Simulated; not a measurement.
# SnK2Cl6, PBE: a self-consistent calculation at fixed positions

Program: an electronic-structure code (development build), plane waves with its own PAW datasets. The cell matches entry 1010077 of the Crystallography Open Database, at 0.977 times its volume per atom.

## Input

Lengths are in Å, energies in eV and positions fractional. Keys for the starting density, mixing and convergence are left out.

```yaml
crystal:
  lattice:
    - [0.0, 4.942258, 4.942258]
    - [4.942258, 0.0, 4.942258]
    - [4.942258, 4.942258, 0.0]
  atoms:
    - { symbol: Sn, position: [0.0, 0.0, 0.0] }
    - { symbol: K, position: [0.25, 0.25, 0.25] }
    - { symbol: K, position: [0.75, 0.75, 0.75] }
    - { symbol: Cl, position: [0.755, 0.245, 0.245] }
    - { symbol: Cl, position: [0.245, 0.755, 0.245] }
    - { symbol: Cl, position: [0.245, 0.755, 0.755] }
    - { symbol: Cl, position: [0.755, 0.245, 0.755] }
    - { symbol: Cl, position: [0.245, 0.245, 0.755] }
    - { symbol: Cl, position: [0.755, 0.755, 0.245] }
kpoints:
  mp_grid: { grid: [3, 3, 3], shift: [0.0, 0.0, 0.0] }
magnetization:
  spin_polarized: false
scf:
  occupations: { method: fermi_dirac }
  lower_state_search: "off"
hamiltonian:
  pseudopotentials: { kind: paw }
  xc: pbe
basis:
  ecutwfc: 420
```

## Result

- Free energy: -15589.7399 eV per cell, -1732.1933 eV per atom (its zero depends on the PAW datasets)
- Energy extrapolated to zero smearing: -15589.7399 eV per cell
- Valence electrons: 74
- k-points at the start of the run: 4
- Spin: not polarised

Electrons near each atom are the smooth valence density's integral over a sphere (radii in Å: Sn 1.40, K 1.40, Cl 1.28). The spheres may overlap, only waves up to 11 Å⁻¹ are summed, and the values aren't ionic charges.

| Atom | Electrons |
|---|---|
| Sn 1 | 12.37 |
| K 2 | 7.79 |
| K 3 | 7.79 |
| Cl 4 | 6.24 |
| Cl 5 | 6.24 |
| Cl 6 | 6.24 |
| Cl 7 | 6.24 |
| Cl 8 | 6.24 |
| Cl 9 | 6.24 |

Long-wave Fourier components of the smooth valence density, as its integral over the cell times exp(-iG·r), in electrons:

| h k l | d, Å | Re | Im |
|---|---|---|---|
| 0 0 1 | 5.707 | 12.6 | 0.00 |
| 0 1 0 | 5.707 | 12.6 | 0.00 |
| 1 0 0 | 5.707 | 12.6 | 0.00 |
| 1 1 1 | 5.707 | 12.6 | 0.00 |
| 0 1 1 | 4.942 | 8.06 | 0.00 |
| 1 0 1 | 4.942 | 8.06 | 0.00 |
| 1 1 0 | 4.942 | 8.06 | 0.00 |
| 0 1 -1 | 3.495 | 11.8 | 0.00 |
| 1 0 -1 | 3.495 | 11.8 | 0.00 |
| 1 1 2 | 3.495 | 11.8 | 0.00 |
| 1 2 1 | 3.495 | 11.8 | 0.00 |
| 1 -1 0 | 3.495 | 11.8 | 0.00 |
| 2 1 1 | 3.495 | 11.8 | 0.00 |
| 0 1 2 | 2.980 | 7.78 | 0.00 |

This state isn't known to be the ground state.
